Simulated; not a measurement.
# Os2Si2Y, PBE: a self-consistent calculation at fixed positions

Program: an electronic-structure code (development build), plane waves with its own PAW datasets. The cell is a known structure type with other elements put in, then strained and with its atoms displaced. It was generated, and needn't be a real material.

## Input

Lengths are in Å, energies in eV and positions fractional. Keys for the starting density, mixing and convergence are left out.

```yaml
crystal:
  lattice:
    - [0.000253, 4.128831, 0.006347]
    - [4.131751, 0.000253, 0.007116]
    - [2.057478, 2.056939, -4.939005]
  atoms:
    - { symbol: Os, position: [0.662644, 0.226534, 0.507902] }
    - { symbol: Os, position: [0.27994, 0.777441, 0.526879] }
    - { symbol: Si, position: [0.340076, 0.304891, 0.251588] }
    - { symbol: Si, position: [0.637133, 0.650145, 0.754659] }
    - { symbol: "Y", position: [0.03429, 0.114634, 0.9181] }
kpoints:
  mp_grid: { grid: [5, 5, 4], shift: [0.5, 0.0, 0.5] }
magnetization:
  spin_polarized: false
scf:
  occupations: { method: fermi_dirac }
  lower_state_search: "off"
hamiltonian:
  pseudopotentials: { kind: paw }
  xc: pbe
basis:
  ecutwfc: 420
```

## Result

- Free energy: -27889.3923 eV per cell, -5577.8785 eV per atom (its zero depends on the PAW datasets)
- Energy extrapolated to zero smearing: -27889.3544 eV per cell
- Valence electrons: 51
- k-points at the start of the run: 50
- Spin: not polarised

Electrons near each atom are the smooth valence density's integral over a sphere (radii in Å: Os 1.40, Si 1.40, Y 1.40). The spheres may overlap, only waves up to 11 Å⁻¹ are summed, and the values aren't ionic charges.

| Atom | Electrons |
|---|---|
| Os 1 | 15.39 |
| Os 2 | 15.52 |
| Si 3 | 4.24 |
| Si 4 | 4.29 |
| Y 5 | 9.09 |

Long-wave Fourier components of the smooth valence density, as its integral over the cell times exp(-iG·r), in electrons:

| h k l | d, Å | Re | Im |
|---|---|---|---|
| 0 0 1 | 4.946 | -18.5 | 6.81 |
| 0 1 0 | 3.817 | 6.90 | -4.72 |
| 1 0 0 | 3.814 | -3.61 | -3.09 |
| 0 1 1 | 3.808 | -1.57 | -1.19 |
| 1 0 1 | 3.806 | 12.7 | 2.50 |
| 1 1 1 | 2.921 | -8.27 | -2.61 |
| 1 -1 0 | 2.920 | -10.6 | -1.08 |
| 0 1 -1 | 2.582 | 0.92 | -4.04 |
| 1 0 -1 | 2.580 | 8.72 | -1.41 |
| 0 1 2 | 2.573 | 8.83 | 0.39 |
| 1 0 2 | 2.573 | -3.42 | 3.44 |
| 1 1 0 | 2.520 | 14.5 | -1.32 |
| 1 -1 1 | 2.515 | 16.1 | 4.78 |
| 1 -1 -1 | 2.514 | 18.3 | 4.34 |

This state isn't known to be the ground state.
